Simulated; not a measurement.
# Bi8Ti4, a composed functional: a self-consistent calculation at fixed positions

Program: an electronic-structure code (development build), plane waves with its own PAW datasets. The cell is a slab in vacuum. It was generated, and needn't be a real material.

## Input

Lengths are in Å, energies in eV and positions fractional. Keys for the starting density, mixing and convergence are left out.

```yaml
crystal:
  lattice:
    - [5.757897, 0.0, 0.0]
    - [-3.373806, 9.346505, 0.0]
    - [0.0, 0.0, 14.466736]
  atoms:
    - { symbol: Bi, position: [0.057415, 0.105942, 0.215775] }
    - { symbol: Bi, position: [0.230171, 0.423378, 0.213513] }
    - { symbol: Bi, position: [0.256163, 0.900615, 0.026944] }
    - { symbol: Bi, position: [0.083889, 0.603913, 0.032441] }
    - { symbol: Bi, position: [0.666165, 0.25902, 0.095406] }
    - { symbol: Bi, position: [0.619299, 0.253474, 0.338809] }
    - { symbol: Bi, position: [0.686226, 0.759033, 0.161196] }
    - { symbol: Bi, position: [0.137723, 0.767108, 0.264621] }
    - { symbol: Ti, position: [0.522493, 0.003206, 0.223095] }
    - { symbol: Ti, position: [0.776794, 0.501251, 0.215314] }
    - { symbol: Ti, position: [0.746362, 0.000655, 0.020234] }
    - { symbol: Ti, position: [0.520686, 0.493116, 0.033888] }
kpoints:
  mp_grid: { grid: [4, 2, 1], shift: [0.0, 0.5, 0.0] }
magnetization:
  spin_polarized: false
scf:
  occupations: { method: fermi_dirac }
  lower_state_search: "off"
hamiltonian:
  pseudopotentials: { kind: paw }
  xc: { exchange: r2scan, correlation: pbe }
basis:
  ecutwfc: 500
```

## Result

- Free energy: -109284.4998 eV per cell, -9107.0416 eV per atom (its zero depends on the PAW datasets)
- Energy extrapolated to zero smearing: -109284.3250 eV per cell
- Valence electrons: 168
- k-points at the start of the run: 4
- Spin: not polarised

Electrons near each atom are the smooth valence density's integral over a sphere (radii in Å: Bi 1.40, Ti 1.40). The spheres may overlap, only waves up to 11 Å⁻¹ are summed, and the values aren't ionic charges.

| Atom | Electrons |
|---|---|
| Bi 1 | 12.85 |
| Bi 2 | 12.88 |
| Bi 3 | 12.97 |
| Bi 4 | 12.93 |
| Bi 5 | 12.93 |
| Bi 6 | 12.82 |
| Bi 7 | 12.92 |
| Bi 8 | 12.94 |
| Ti 9 | 10.70 |
| Ti 10 | 10.75 |
| Ti 11 | 10.55 |
| Ti 12 | 10.55 |

Long-wave Fourier components of the smooth valence density, as the integral over the cell of the density times exp(-iG·r), in electrons:

| h k l | d, Å | Re | Im |
|---|---|---|---|
| 0 0 1 | 14.467 | 73.0 | -108 |
| 0 1 0 | 9.347 | 0.00 | 0.78 |
| 0 1 1 | 7.851 | -6.52 | 15.0 |
| 0 1 -1 | 7.851 | 5.04 | 13.0 |
| 0 0 2 | 7.233 | -18.7 | -46.4 |
| 0 1 2 | 5.720 | 7.71 | 12.8 |
| 0 1 -2 | 5.720 | -7.88 | 5.00 |
| 1 -1 0 | 5.579 | -21.8 | -16.0 |
| 1 0 0 | 5.416 | -7.41 | 8.67 |
| 1 -1 1 | 5.205 | -16.3 | 10.5 |
| 1 -1 -1 | 5.205 | 4.31 | -7.47 |
| 1 0 1 | 5.072 | 4.38 | 5.88 |
| 1 0 -1 | 5.072 | -8.93 | 0.04 |
| 0 0 3 | 4.822 | 11.6 | 9.60 |

This state isn't known to be the ground state.
